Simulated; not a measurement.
# Br2Rb2Cl, a composed functional: a self-consistent calculation at fixed positions

Program: an electronic-structure code (development build), plane waves with its own PAW datasets. The cell is a crystal's, with a point defect. It was generated, and needn't be a real material.

## Input

Lengths are in Å, energies in eV and positions fractional. Keys for the starting density, mixing and convergence are left out.

```yaml
crystal:
  lattice:
    - [-3.177272, 0.040098, 3.249953]
    - [3.204808, -0.080122, 3.277489]
    - [-0.12022, 6.521105, -0.040023]
  atoms:
    - { symbol: Br, position: [0.006652, 0.995357, 0.999876] }
    - { symbol: Br, position: [0.49448, 0.509985, 0.501463] }
    - { symbol: Rb, position: [0.006539, 0.992285, 0.495155] }
    - { symbol: Rb, position: [0.502487, 0.502189, 0.995777] }
    - { symbol: Cl, position: [0.427035, 0.019044, 0.772594] }
kpoints:
  mp_grid: { grid: [4, 4, 3], shift: [0.0, 0.5, 0.5] }
magnetization:
  spin_polarized: false
scf:
  occupations: { method: fermi_dirac }
  lower_state_search: "off"
hamiltonian:
  pseudopotentials: { kind: paw }
  xc: { exchange: { pbe: 0.27, b88: 0.73 }, correlation: pbe }
basis:
  ecutwfc: 420
```

## Result

- Free energy: -13222.5230 eV per cell, -2644.5046 eV per atom (its zero depends on the PAW datasets)
- Energy extrapolated to zero smearing: -13222.4677 eV per cell
- Valence electrons: 39
- k-points at the start of the run: 24
- Spin: not polarised

Electrons near each atom are the smooth valence density's integral over a sphere (radii in Å: Br 1.40, Rb 1.40, Cl 1.28). The spheres may overlap, only waves up to 11 Å⁻¹ are summed, and the values aren't ionic charges.

| Atom | Electrons |
|---|---|
| Br 1 | 6.16 |
| Br 2 | 6.16 |
| Rb 3 | 7.57 |
| Rb 4 | 7.59 |
| Cl 5 | 6.37 |

Long-wave Fourier components of the smooth valence density, as its integral over the cell times exp(-iG·r), in electrons:

| h k l | d, Å | Re | Im |
|---|---|---|---|
| 0 0 1 | 6.517 | 0.76 | 6.05 |
| 0 1 0 | 4.581 | 5.13 | 0.20 |
| 1 0 0 | 4.543 | -4.84 | -2.82 |
| 0 1 -1 | 3.811 | -2.48 | -4.60 |
| 1 0 1 | 3.759 | -1.20 | -4.39 |
| 1 0 -1 | 3.696 | -5.10 | 4.36 |
| 0 1 1 | 3.687 | -1.42 | 3.69 |
| 1 1 0 | 3.264 | 12.3 | -1.54 |
| 0 0 2 | 3.259 | 12.2 | 1.59 |
| 1 -1 0 | 3.189 | 12.3 | -2.41 |
| 1 1 -1 | 2.932 | -1.59 | 2.99 |
| 1 -1 1 | 2.908 | 1.37 | -3.15 |
| 1 1 1 | 2.904 | 0.59 | -3.41 |
| 1 -1 -1 | 2.824 | -2.12 | 2.37 |

This state isn't known to be the ground state.
